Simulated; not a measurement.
# H3CaNi, PBE: a self-consistent calculation at fixed positions

Program: an electronic-structure code (development build), plane waves with its own PAW datasets. The cell is strained, with displaced atoms. It was generated, and needn't be a real material.

## Input

Lengths are in Å, energies in eV and positions fractional. Keys for the starting density, mixing and convergence are left out.

```yaml
crystal:
  lattice:
    - [3.618252, 0.082228, 0.00191]
    - [0.082228, 3.618893, -0.037263]
    - [0.00191, -0.037263, 3.669526]
  atoms:
    - { symbol: H, position: [0.485521, 0.991698, 0.012672] }
    - { symbol: H, position: [0.006679, 0.488226, 0.007517] }
    - { symbol: H, position: [0.985755, 0.002126, 0.494301] }
    - { symbol: Ca, position: [0.48872, 0.507527, 0.487613] }
    - { symbol: Ni, position: [0.005028, 0.012355, 0.014796] }
kpoints:
  mp_grid: { grid: [5, 5, 5], shift: [0.5, 0.0, 0.5] }
magnetization:
  spin_polarized: false
scf:
  occupations: { method: fermi_dirac }
  lower_state_search: "off"
hamiltonian:
  pseudopotentials: { kind: paw }
  xc: pbe
basis:
  ecutwfc: 420
```

## Result

- Free energy: -7706.3922 eV per cell, -1541.2784 eV per atom (its zero depends on the PAW datasets)
- Energy extrapolated to zero smearing: -7706.3811 eV per cell
- Valence electrons: 31
- k-points at the start of the run: 63
- Spin: not polarised

Electrons near each atom are the smooth valence density's integral over a sphere (radii in Å: H 0.66, Ca 1.40, Ni 1.38). The spheres may overlap, only waves up to 11 Å⁻¹ are summed, and the values aren't ionic charges.

| Atom | Electrons |
|---|---|
| H 1 | 0.66 |
| H 2 | 0.66 |
| H 3 | 0.65 |
| Ca 4 | 8.50 |
| Ni 5 | 17.80 |

Long-wave Fourier components of the smooth valence density, as its integral over the cell times exp(-iG·r), in electrons:

| h k l | d, Å | Re | Im |
|---|---|---|---|
| 0 0 1 | 3.669 | 9.05 | -2.04 |
| 0 1 0 | 3.615 | 9.06 | -0.88 |
| 1 0 0 | 3.615 | 9.08 | -0.97 |
| 1 1 0 | 2.617 | 16.9 | -1.35 |
| 0 1 -1 | 2.602 | 16.9 | -0.39 |
| 1 0 1 | 2.578 | 16.7 | -0.99 |
| 1 0 -1 | 2.573 | 16.8 | 0.60 |
| 0 1 1 | 2.549 | 16.5 | -2.04 |
| 1 -1 0 | 2.500 | 16.4 | 1.23 |
| 1 1 -1 | 2.144 | 5.64 | -0.14 |
| 1 1 1 | 2.117 | 5.41 | -2.69 |
| 1 -1 1 | 2.081 | 5.66 | -1.22 |
| 1 -1 -1 | 2.051 | 5.48 | 1.28 |
| 0 0 2 | 1.835 | 13.7 | -1.39 |

This state isn't known to be the ground state.
